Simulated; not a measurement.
# Mn4U2, LDA: a self-consistent calculation at fixed positions

Program: an electronic-structure code (development build), plane waves with its own PAW datasets. The cell matches entry 1539008 of the Crystallography Open Database, at 1.026 times its volume per atom.

## Input

Lengths are in Å, energies in eV and positions fractional. Keys for the starting density, mixing and convergence are left out.

```yaml
crystal:
  lattice:
    - [0.0, 3.61529747, 3.61529747]
    - [3.61529747, 0.0, 3.61529747]
    - [3.61529747, 3.61529747, 0.0]
  atoms:
    - { symbol: Mn, position: [0.625, 0.625, 0.625] }
    - { symbol: Mn, position: [0.125, 0.625, 0.625] }
    - { symbol: Mn, position: [0.625, 0.625, 0.125] }
    - { symbol: Mn, position: [0.625, 0.125, 0.625] }
    - { symbol: U, position: [0.0, 0.0, 0.0] }
    - { symbol: U, position: [0.25, 0.25, 0.25] }
kpoints:
  mp_grid: { grid: [4, 4, 4], shift: [0.0, 0.0, 0.0] }
magnetization:
  spin_polarized: true
scf:
  occupations: { method: fermi_dirac }
hamiltonian:
  pseudopotentials: { kind: paw }
  xc: lda
basis:
  ecutwfc: 420
```

## Result

- Free energy: -42791.6156 eV per cell, -7131.9359 eV per atom (its zero depends on the PAW datasets)
- Energy extrapolated to zero smearing: -42791.4154 eV per cell
- Valence electrons: 88
- k-points at the start of the run: 8
- Spin: collinear
- Total spin moment of the cell: about 3.6 μB

Electrons near each atom are the smooth valence density's integral over a sphere (radii in Å: Mn 1.40, U 1.40). The spheres may overlap, only waves up to 11 Å⁻¹ are summed, and the values aren't ionic charges. The spin moments are the program's own, from other spheres that don't overlap.

| Atom | Electrons | Spin moment, μB |
|---|---|---|
| Mn 1 | 14.85 | 1.49 |
| Mn 2 | 14.85 | 1.49 |
| Mn 3 | 14.85 | 1.49 |
| Mn 4 | 14.85 | 1.49 |
| U 5 | 11.14 | -1.09 |
| U 6 | 11.14 | -1.09 |

Long-wave Fourier components of the smooth valence density, as the integral over the cell of the density times exp(-iG·r), in electrons:

| h k l | d, Å | Re | Im |
|---|---|---|---|
| 0 1 0 | 4.175 | -8.96 | 8.96 |
| 1 0 0 | 4.175 | -8.96 | 8.96 |
| 0 0 1 | 4.175 | -8.96 | 8.96 |
| 1 1 1 | 4.175 | -8.96 | -8.96 |
| 1 -1 0 | 2.556 | 7.88 | 0.00 |
| 0 1 -1 | 2.556 | 7.88 | 0.00 |
| 1 0 -1 | 2.556 | 7.88 | 0.00 |
| 1 2 1 | 2.556 | 7.88 | 0.00 |
| 2 1 1 | 2.556 | 7.88 | 0.00 |
| 1 1 2 | 2.556 | 7.88 | 0.00 |
| 0 2 1 | 2.180 | 14.0 | 14.0 |
| 2 0 1 | 2.180 | 14.0 | 14.0 |
| 1 1 -1 | 2.180 | 14.0 | -14.0 |
| 1 2 0 | 2.180 | 14.0 | 14.0 |

This state isn't known to be the ground state. An open f shell has many self-consistent states, and a run often ends in a higher one.
